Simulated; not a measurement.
# Pb4Fe3O8Cl, r2SCAN: a self-consistent calculation at fixed positions

Program: an electronic-structure code (development build), plane waves with its own PAW datasets. The cell is strained, with displaced atoms. It was generated, and needn't be a real material.

## Input

Lengths are in Å, energies in eV and positions fractional. Keys for the starting density, mixing and convergence are left out.

```yaml
crystal:
  lattice:
    - [4.058774, 0.010825, -0.006886]
    - [0.010825, 4.035639, 0.006432]
    - [-0.026896, 0.025122, 15.807642]
  atoms:
    - { symbol: Pb, position: [0.014744, 0.000454, 0.005879] }
    - { symbol: Pb, position: [0.98888, 0.039456, 0.239516] }
    - { symbol: Pb, position: [0.997205, 0.995599, 0.497706] }
    - { symbol: Pb, position: [0.985272, 0.992747, 0.738655] }
    - { symbol: Fe, position: [0.510246, 0.509395, 0.366941] }
    - { symbol: Fe, position: [0.5188, 0.527898, 0.622531] }
    - { symbol: Fe, position: [0.471061, 0.499523, 0.874813] }
    - { symbol: O, position: [0.522603, 0.957237, 0.338313] }
    - { symbol: O, position: [0.018424, 0.444641, 0.342625] }
    - { symbol: O, position: [0.481872, 0.489541, 0.474929] }
    - { symbol: O, position: [0.492965, 0.014236, 0.60526] }
    - { symbol: O, position: [0.007771, 0.503997, 0.610242] }
    - { symbol: O, position: [0.487443, 0.501598, 0.744912] }
    - { symbol: O, position: [0.481583, 0.98756, 0.913852] }
    - { symbol: O, position: [0.961712, 0.464468, 0.922427] }
    - { symbol: Cl, position: [0.551804, 0.496027, 0.120084] }
kpoints:
  mp_grid: { grid: [5, 5, 2], shift: [0.0, 0.5, 0.0] }
magnetization:
  spin_polarized: false
scf:
  occupations: { method: fermi_dirac }
  lower_state_search: "off"
hamiltonian:
  pseudopotentials: { kind: paw }
  xc: r2scan
basis:
  ecutwfc: 500
```

## Result

- Free energy: -66766.3995 eV per cell, -4172.9000 eV per atom (its zero depends on the PAW datasets)
- Energy extrapolated to zero smearing: -66766.1463 eV per cell
- Valence electrons: 159
- k-points at the start of the run: 26
- Spin: not polarised

Electrons near each atom are the smooth valence density's integral over a sphere (radii in Å: Pb 1.40, Fe 1.40, O 0.95, Cl 1.28). The spheres may overlap, only waves up to 11 Å⁻¹ are summed, and the values aren't ionic charges.

| Atom | Electrons |
|---|---|
| Pb 1 | 11.84 |
| Pb 2 | 11.80 |
| Pb 3 | 11.70 |
| Pb 4 | 11.66 |
| Fe 5 | 16.35 |
| Fe 6 | 15.84 |
| Fe 7 | 15.35 |
| O 8 | 5.61 |
| O 9 | 5.59 |
| O 10 | 5.64 |
| O 11 | 5.60 |
| O 12 | 5.60 |
| O 13 | 5.58 |
| O 14 | 5.58 |
| O 15 | 5.57 |
| Cl 16 | 6.18 |

Long-wave Fourier components of the smooth valence density, as its integral over the cell times exp(-iG·r), in electrons:

| h k l | d, Å | Re | Im |
|---|---|---|---|
| 0 0 1 | 15.807 | -17.2 | 13.3 |
| 0 0 2 | 7.904 | 2.93 | 15.1 |
| 0 0 3 | 5.269 | 19.0 | 17.3 |
| 1 0 0 | 4.059 | -15.4 | 1.70 |
| 0 1 0 | 4.036 | -15.7 | -0.48 |
| 0 0 4 | 3.952 | -18.1 | 0.78 |
| 1 0 -1 | 3.934 | 8.21 | 8.56 |
| 1 0 1 | 3.928 | 13.1 | -12.0 |
| 0 1 1 | 3.913 | 6.64 | -12.2 |
| 0 1 -1 | 3.907 | 13.8 | 7.30 |
| 1 0 -2 | 3.615 | -2.09 | 10.4 |
| 1 0 2 | 3.606 | 5.03 | -14.2 |
| 0 1 2 | 3.599 | 2.85 | -10.4 |
| 0 1 -2 | 3.590 | -0.87 | 12.7 |

This state isn't known to be the ground state.
